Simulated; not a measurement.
# Tm3SiMn3Ga2, PBE: a self-consistent calculation at fixed positions

Program: an electronic-structure code (development build), plane waves with its own PAW datasets. The cell is strained, with displaced atoms. It was generated, and needn't be a real material.

## Input

Lengths are in Å, energies in eV and positions fractional. Keys for the starting density, mixing and convergence are left out.

```yaml
crystal:
  lattice:
    - [3.442734, 5.950249, 0.002264]
    - [-3.45165, 5.955396, 0.013126]
    - [-0.006618, 0.005414, 4.181295]
  atoms:
    - { symbol: Tm, position: [0.541058, 0.475818, 0.568333] }
    - { symbol: Tm, position: [0.450852, 0.971082, 0.438985] }
    - { symbol: Tm, position: [0.007738, 0.558234, 0.488639] }
    - { symbol: Si, position: [0.031067, 0.989037, 0.441975] }
    - { symbol: Mn, position: [0.249488, 0.781991, 0.963215] }
    - { symbol: Mn, position: [0.778765, 0.993927, 0.02309] }
    - { symbol: Mn, position: [0.990379, 0.22452, 0.01546] }
    - { symbol: Ga, position: [0.38115, 0.282799, 0.007418] }
    - { symbol: Ga, position: [0.63871, 0.646253, 0.019472] }
kpoints:
  mp_grid: { grid: [3, 3, 4], shift: [0.0, 0.0, 0.5] }
magnetization:
  spin_polarized: false
scf:
  occupations: { method: fermi_dirac }
  lower_state_search: "off"
hamiltonian:
  pseudopotentials: { kind: paw }
  xc: pbe
basis:
  ecutwfc: 420
```

## Result

- Free energy: -58630.7333 eV per cell, -6514.5259 eV per atom (its zero depends on the PAW datasets)
- Energy extrapolated to zero smearing: -58630.0533 eV per cell
- Valence electrons: 144
- k-points at the start of the run: 18
- Spin: not polarised

Electrons near each atom are the smooth valence density's integral over a sphere (radii in Å: Tm 1.40, Si 1.40, Mn 1.40, Ga 1.40). The spheres may overlap, only waves up to 11 Å⁻¹ are summed, and the values aren't ionic charges.

| Atom | Electrons |
|---|---|
| Tm 1 | 21.08 |
| Tm 2 | 21.07 |
| Tm 3 | 20.84 |
| Si 4 | 3.44 |
| Mn 5 | 14.56 |
| Mn 6 | 14.34 |
| Mn 7 | 14.42 |
| Ga 8 | 12.20 |
| Ga 9 | 12.48 |

Long-wave Fourier components of the smooth valence density, as its integral over the cell times exp(-iG·r), in electrons:

| h k l | d, Å | Re | Im |
|---|---|---|---|
| 0 1 0 | 5.970 | -7.34 | 6.42 |
| 1 0 0 | 5.962 | -16.1 | -0.97 |
| 1 1 0 | 5.953 | -3.88 | -7.84 |
| 0 0 1 | 4.181 | 3.25 | -3.34 |
| 1 -1 0 | 3.447 | -5.69 | 0.07 |
| 1 2 0 | 3.442 | -3.40 | 1.37 |
| 2 1 0 | 3.437 | -9.49 | 8.83 |
| 0 1 1 | 3.431 | 20.9 | -21.6 |
| 1 1 1 | 3.426 | 18.7 | 15.0 |
| 1 0 -1 | 3.426 | 10.3 | 6.25 |
| 1 0 1 | 3.421 | 12.3 | 0.53 |
| 0 1 -1 | 3.418 | 21.7 | 4.81 |
| 1 1 -1 | 3.417 | 21.8 | -16.5 |
| 0 2 0 | 2.985 | 22.7 | -3.73 |

This state isn't known to be the ground state.
